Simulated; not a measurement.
# Br3CsGe, r2SCAN with spin-orbit coupling: a self-consistent calculation at fixed positions

Program: an electronic-structure code (development build), plane waves with its own PAW datasets. The cell is a known structure type with other elements put in, then strained and with its atoms displaced. It was generated, and needn't be a real material.

## Input

Lengths are in Å, energies in eV and positions fractional. Keys for the starting density, mixing and convergence are left out.

```yaml
crystal:
  lattice:
    - [3.95097, 2.280546, 3.288117]
    - [-3.946248, 2.265986, 3.292471]
    - [-0.010249, -4.546426, 3.290216]
  atoms:
    - { symbol: Br, position: [0.466962, 0.958063, 0.53833] }
    - { symbol: Br, position: [0.524682, 0.528907, 0.00111] }
    - { symbol: Br, position: [0.020847, 0.481576, 0.479595] }
    - { symbol: Cs, position: [0.997115, 0.036893, 0.020342] }
    - { symbol: Ge, position: [0.55232, 0.550523, 0.53673] }
kpoints:
  mp_grid: { grid: [3, 3, 3], shift: [0.5, 0.5, 0.0] }
magnetization:
  noncollinear: true
  spin_orbit: true
scf:
  occupations: { method: fermi_dirac }
hamiltonian:
  pseudopotentials: { kind: paw_fr }
  xc: r2scan
basis:
  ecutwfc: 500
```

## Result

- Free energy: -18347.4718 eV per cell, -3669.4944 eV per atom (its zero depends on the PAW datasets)
- Energy extrapolated to zero smearing: -18347.4718 eV per cell
- Valence electrons: 44
- k-points at the start of the run: 14
- Spin: spinor wavefunctions, with every site's spin moment under 0.01 μB

Electrons near each atom are the smooth valence density's integral over a sphere (radii in Å: Br 1.40, Cs 1.40, Ge 1.40). The spheres may overlap, only waves up to 11 Å⁻¹ are summed, and the values aren't ionic charges.

| Atom | Electrons |
|---|---|
| Br 1 | 6.16 |
| Br 2 | 6.10 |
| Br 3 | 6.11 |
| Cs 4 | 6.66 |
| Ge 5 | 12.64 |

Long-wave Fourier components of the smooth valence density, as its integral over the cell times exp(-iG·r), in electrons:

| h k l | d, Å | Re | Im |
|---|---|---|---|
| 1 0 0 | 5.622 | -10.6 | 3.03 |
| 0 1 0 | 5.615 | -11.1 | 4.10 |
| 0 0 1 | 5.611 | -10.9 | 2.52 |
| 0 1 1 | 4.005 | 9.34 | -5.53 |
| 1 1 0 | 3.998 | 9.22 | -10.8 |
| 1 0 1 | 3.997 | 9.58 | -5.73 |
| 1 -1 0 | 3.949 | 11.1 | 2.38 |
| 1 0 -1 | 3.946 | 10.8 | 3.15 |
| 0 1 -1 | 3.934 | 11.7 | -2.74 |
| 1 1 1 | 3.290 | 6.63 | 6.52 |
| 1 -1 -1 | 3.235 | 3.08 | -1.38 |
| 1 -1 1 | 3.224 | 3.36 | 1.53 |
| 1 1 -1 | 3.223 | 3.03 | 4.29 |
| 2 0 0 | 2.811 | 17.1 | -5.96 |

This state isn't known to be the ground state.
